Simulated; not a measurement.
# Lu4In4Ni4, a composed functional: a self-consistent calculation at fixed positions

Program: an electronic-structure code (development build), plane waves with its own PAW datasets. The cell is a known structure type with other elements put in, at an estimated volume. It was generated, and needn't be a real material.

## Input

Lengths are in Å, energies in eV and positions fractional. Keys for the starting density, mixing and convergence are left out.

```yaml
crystal:
  lattice:
    - [6.82857723, 0.0, 0.0]
    - [0.0, 4.08666013, 0.0]
    - [0.0, 0.0, 8.39055332]
  atoms:
    - { symbol: Lu, position: [0.03837, 0.25, 0.82488] }
    - { symbol: Lu, position: [0.46163, 0.75, 0.32488] }
    - { symbol: Lu, position: [0.53837, 0.25, 0.67512] }
    - { symbol: Lu, position: [0.96163, 0.75, 0.17512] }
    - { symbol: In, position: [0.14215, 0.25, 0.44103] }
    - { symbol: In, position: [0.35785, 0.75, 0.94103] }
    - { symbol: In, position: [0.64215, 0.25, 0.05897] }
    - { symbol: In, position: [0.85785, 0.75, 0.55897] }
    - { symbol: Ni, position: [0.74589, 0.25, 0.36541] }
    - { symbol: Ni, position: [0.75411, 0.75, 0.86541] }
    - { symbol: Ni, position: [0.24589, 0.25, 0.13459] }
    - { symbol: Ni, position: [0.25411, 0.75, 0.63459] }
kpoints:
  mp_grid: { grid: [3, 5, 2], shift: [0.0, 0.0, 0.0] }
magnetization:
  spin_polarized: false
scf:
  occupations: { method: fermi_dirac }
  lower_state_search: "off"
hamiltonian:
  pseudopotentials: { kind: paw }
  xc: { exchange: pbe, correlation: vwn5 }
basis:
  ecutwfc: 420
```

## Result

- Free energy: -105367.5833 eV per cell, -8780.6319 eV per atom (its zero depends on the PAW datasets)
- Energy extrapolated to zero smearing: -105367.4588 eV per cell
- Valence electrons: 224
- k-points at the start of the run: 12
- Spin: not polarised

Electrons near each atom are the smooth valence density's integral over a sphere (radii in Å: Lu 1.40, In 1.40, Ni 1.38). The spheres may overlap, only waves up to 11 Å⁻¹ are summed, and the values aren't ionic charges.

| Atom | Electrons |
|---|---|
| Lu 1 | 22.88 |
| Lu 2 | 22.88 |
| Lu 3 | 22.88 |
| Lu 4 | 22.88 |
| In 5 | 11.71 |
| In 6 | 11.71 |
| In 7 | 11.71 |
| In 8 | 11.71 |
| Ni 9 | 17.68 |
| Ni 10 | 17.68 |
| Ni 11 | 17.68 |
| Ni 12 | 17.68 |

Long-wave Fourier components of the smooth valence density, as its integral over the cell times exp(-iG·r), in electrons:

| h k l | d, Å | Re | Im |
|---|---|---|---|
| 1 0 1 | 5.296 | 14.4 | 0.00 |
| 1 0 -1 | 5.296 | 14.4 | 0.00 |
| 0 0 2 | 4.195 | -26.5 | 0.00 |
| 0 1 1 | 3.674 | 10.4 | 0.00 |
| 0 1 -1 | 3.674 | -10.4 | 0.00 |
| 1 0 2 | 3.575 | -25.8 | 0.00 |
| 1 0 -2 | 3.575 | 25.8 | 0.00 |
| 2 0 0 | 3.414 | -0.02 | 0.00 |
| 1 1 1 | 3.236 | -21.8 | 0.00 |
| 1 1 -1 | 3.236 | -21.8 | 0.00 |
| 1 -1 1 | 3.236 | 21.8 | 0.00 |
| 1 -1 -1 | 3.236 | 21.8 | 0.00 |
| 2 0 1 | 3.163 | 15.8 | 0.00 |
| 2 0 -1 | 3.163 | -15.8 | 0.00 |

This state isn't known to be the ground state.
